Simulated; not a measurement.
# Be8Co4, PBE: a self-consistent calculation at fixed positions

Program: an electronic-structure code (development build), plane waves with its own PAW datasets. The cell is a known structure type with other elements put in, then strained and with its atoms displaced. It was generated, and needn't be a real material.

## Input

Lengths are in Å, energies in eV and positions fractional. Keys for the starting density, mixing and convergence are left out.

```yaml
crystal:
  lattice:
    - [4.194705, 0.017404, 0.007419]
    - [-2.08228, 3.727981, -0.036657]
    - [0.01207, -0.0619, 6.804681]
  atoms:
    - { symbol: Be, position: [0.832862, 0.653437, 0.262632] }
    - { symbol: Be, position: [0.187751, 0.843272, 0.7351] }
    - { symbol: Be, position: [0.306265, 0.196846, 0.243223] }
    - { symbol: Be, position: [0.18524, 0.339243, 0.734227] }
    - { symbol: Be, position: [0.806839, 0.139222, 0.245389] }
    - { symbol: Be, position: [0.678288, 0.835412, 0.724213] }
    - { symbol: Be, position: [0.977586, 0.987433, 0.996589] }
    - { symbol: Be, position: [0.001693, 0.029509, 0.487403] }
    - { symbol: Co, position: [0.317997, 0.650311, 0.056947] }
    - { symbol: Co, position: [0.604142, 0.322927, 0.568748] }
    - { symbol: Co, position: [0.354924, 0.655937, 0.442529] }
    - { symbol: Co, position: [0.679089, 0.338566, 0.935185] }
kpoints:
  mp_grid: { grid: [5, 5, 3], shift: [0.0, 0.5, 0.5] }
magnetization:
  spin_polarized: false
scf:
  occupations: { method: fermi_dirac }
  lower_state_search: "off"
hamiltonian:
  pseudopotentials: { kind: paw }
  xc: pbe
basis:
  ecutwfc: 420
```

## Result

- Free energy: -21248.5252 eV per cell, -1770.7104 eV per atom (its zero depends on the PAW datasets)
- Energy extrapolated to zero smearing: -21248.3366 eV per cell
- Valence electrons: 84
- k-points at the start of the run: 38
- Spin: not polarised

Electrons near each atom are the smooth valence density's integral over a sphere (radii in Å: Be 1.31, Co 1.39). The spheres may overlap, only waves up to 11 Å⁻¹ are summed, and the values aren't ionic charges.

| Atom | Electrons |
|---|---|
| Be 1 | 2.43 |
| Be 2 | 2.48 |
| Be 3 | 2.55 |
| Be 4 | 2.63 |
| Be 5 | 2.52 |
| Be 6 | 2.57 |
| Be 7 | 2.39 |
| Be 8 | 2.64 |
| Co 9 | 16.82 |
| Co 10 | 17.03 |
| Co 11 | 17.02 |
| Co 12 | 16.82 |

Long-wave Fourier components of the smooth valence density, as its integral over the cell times exp(-iG·r), in electrons:

| h k l | d, Å | Re | Im |
|---|---|---|---|
| 0 0 1 | 6.804 | -0.42 | 1.65 |
| 0 1 0 | 3.736 | -26.5 | -1.65 |
| 1 0 0 | 3.671 | -28.4 | -2.60 |
| 1 -1 0 | 3.645 | -18.1 | 0.35 |
| 0 0 2 | 3.402 | 34.7 | -0.84 |
| 0 1 -1 | 3.300 | -17.1 | 0.08 |
| 0 1 1 | 3.250 | 14.1 | 0.37 |
| 1 0 -1 | 3.238 | 21.1 | 4.30 |
| 1 -1 1 | 3.229 | 10.5 | 0.10 |
| 1 0 1 | 3.223 | -7.79 | 0.18 |
| 1 -1 -1 | 3.197 | -23.4 | 0.73 |
| 0 1 -2 | 2.538 | -16.0 | 1.21 |
| 1 0 -2 | 2.502 | -14.4 | -4.82 |
| 1 -1 2 | 2.502 | -14.3 | 0.33 |

This state isn't known to be the ground state.
